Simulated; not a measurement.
# RbRh2As2, LDA with spin-orbit coupling: a self-consistent calculation at fixed positions

Program: an electronic-structure code (development build), plane waves with its own PAW datasets. The cell is a known structure type with other elements put in, then strained and with its atoms displaced. It was generated, and needn't be a real material.

## Input

Lengths are in Å, energies in eV and positions fractional. Keys for the starting density, mixing and convergence are left out.

```yaml
crystal:
  lattice:
    - [0.060344, 3.938061, -0.046385]
    - [3.91041, 0.060344, -0.075438]
    - [2.111489, 2.076746, -6.918605]
  atoms:
    - { symbol: Rb, position: [0.064013, 0.045273, 0.973677] }
    - { symbol: Rh, position: [0.704121, 0.287611, 0.527852], spin: 1, spin_axis: [0.28057, 0.27595, -0.91931] }
    - { symbol: Rh, position: [0.282277, 0.757409, 0.461155], spin: 1, spin_axis: [0.28057, 0.27595, -0.91931] }
    - { symbol: As, position: [0.42167, 0.418098, 0.304743] }
    - { symbol: As, position: [0.561142, 0.679789, 0.757887] }
kpoints:
  mp_grid: { grid: [5, 5, 3], shift: [0.0, 0.5, 0.0] }
magnetization:
  noncollinear: true
  spin_orbit: true
scf:
  occupations: { method: fermi_dirac, width: 0.0411 }
hamiltonian:
  pseudopotentials: { kind: paw_fr }
  xc: lda
basis:
  ecutwfc: 420
```

## Result

- Free energy: -25279.2445 eV per cell, -5055.8489 eV per atom (its zero depends on the PAW datasets)
- Energy extrapolated to zero smearing: -25279.2352 eV per cell
- Valence electrons: 73
- k-points at the start of the run: 75
- Spin: spinor wavefunctions, with every site's spin moment under 0.01 μB

Electrons near each atom are the smooth valence density's integral over a sphere (radii in Å: Rb 1.40, Rh 1.40, As 1.40). The spheres may overlap, only waves up to 11 Å⁻¹ are summed, and the values aren't ionic charges.

| Atom | Electrons |
|---|---|
| Rb 1 | 7.55 |
| Rh 2 | 16.53 |
| Rh 3 | 16.77 |
| As 4 | 15.12 |
| As 5 | 14.12 |

Long-wave Fourier components of the smooth valence density, as its integral over the cell times exp(-iG·r), in electrons:

| h k l | d, Å | Re | Im |
|---|---|---|---|
| 0 0 1 | 6.853 | -26.8 | 1.01 |
| 1 0 1 | 3.805 | -0.38 | -0.27 |
| 0 1 1 | 3.795 | 0.32 | 5.42 |
| 1 0 0 | 3.761 | -21.9 | -3.47 |
| 0 1 0 | 3.721 | -12.0 | 3.56 |
| 0 0 2 | 3.426 | 6.73 | 11.1 |
| 0 1 2 | 3.025 | 6.79 | -10.3 |
| 1 0 2 | 3.015 | 26.6 | -6.53 |
| 1 0 -1 | 2.950 | 23.3 | 0.62 |
| 0 1 -1 | 2.916 | 17.3 | -3.08 |
| 1 1 1 | 2.816 | -1.29 | -8.19 |
| 1 -1 0 | 2.732 | 1.79 | 2.43 |
| 1 1 2 | 2.644 | 13.2 | 4.65 |
| 1 1 0 | 2.566 | 26.1 | -5.17 |

This state isn't known to be the ground state.
